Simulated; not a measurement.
# TlTb, r2SCAN +U: a self-consistent calculation at fixed positions

Program: an electronic-structure code (development build), plane waves with its own PAW datasets. The cell matches entry 1527558 of the Crystallography Open Database, at 1.037 times its volume per atom.

## Input

Lengths are in Å, energies in eV and positions fractional. Keys for the starting density, mixing and convergence are left out.

```yaml
crystal:
  lattice:
    - [3.80570242, 0.0, 0.0]
    - [0.0, 3.80570242, 0.0]
    - [0.0, 0.0, 3.80570242]
  atoms:
    - { symbol: Tl, position: [0.5, 0.5, 0.5] }
    - { symbol: Tb, position: [0.0, 0.0, 0.0] }
kpoints:
  mp_grid: { grid: [5, 5, 5], shift: [0.5, 0.5, 0.5] }
magnetization:
  spin_polarized: false
scf:
  occupations: { method: fermi_dirac, width: 0.1403 }
hamiltonian:
  pseudopotentials: { kind: paw }
  xc: r2scan
  hubbard:
    projectors: all-electron-ortho-atomic
    sites: [{ species: Tb, l: f, u_eff: 7.48 }]
basis:
  ecutwfc: 500
```

## Result

- Free energy: -21410.0179 eV per cell, -10705.0090 eV per atom (its zero depends on the PAW datasets)
- Energy extrapolated to zero smearing: -21409.9684 eV per cell
- Valence electrons: 32
- k-points at the start of the run: 63 (the crystal's symmetry wasn't imposed)
- Spin: not polarised

Electrons near each atom are the smooth valence density's integral over a sphere (radii in Å: Tl 1.40, Tb 1.40). The spheres may overlap, only waves up to 11 Å⁻¹ are summed, and the values aren't ionic charges.

| Atom | Electrons |
|---|---|
| Tl 1 | 11.43 |
| Tb 2 | 16.63 |

Eigenvalues of the Hubbard occupation matrices (for one spin):

- Tb 2 4f: 0.00 0.00 0.00 1.00 1.00 1.00 1.00

Long-wave Fourier components of the smooth valence density, as its integral over the cell times exp(-iG·r), in electrons:

| h k l | d, Å | Re | Im |
|---|---|---|---|
| 0 0 1 | 3.806 | 4.75 | 0.00 |
| 0 1 0 | 3.806 | 4.75 | 0.00 |
| 1 0 0 | 3.806 | 4.75 | 0.00 |
| 0 1 1 | 2.691 | 16.5 | 0.00 |
| 0 1 -1 | 2.691 | 16.5 | 0.00 |
| 1 0 1 | 2.691 | 16.5 | 0.00 |
| 1 0 -1 | 2.691 | 16.5 | 0.00 |
| 1 1 0 | 2.691 | 16.5 | 0.00 |
| 1 -1 0 | 2.691 | 16.5 | 0.00 |
| 1 1 1 | 2.197 | 4.14 | 0.00 |
| 1 1 -1 | 2.197 | 4.14 | 0.00 |
| 1 -1 1 | 2.197 | 4.14 | 0.00 |
| 1 -1 -1 | 2.197 | 4.14 | 0.00 |
| 0 0 2 | 1.903 | 10.6 | 0.00 |

This state isn't known to be the ground state.
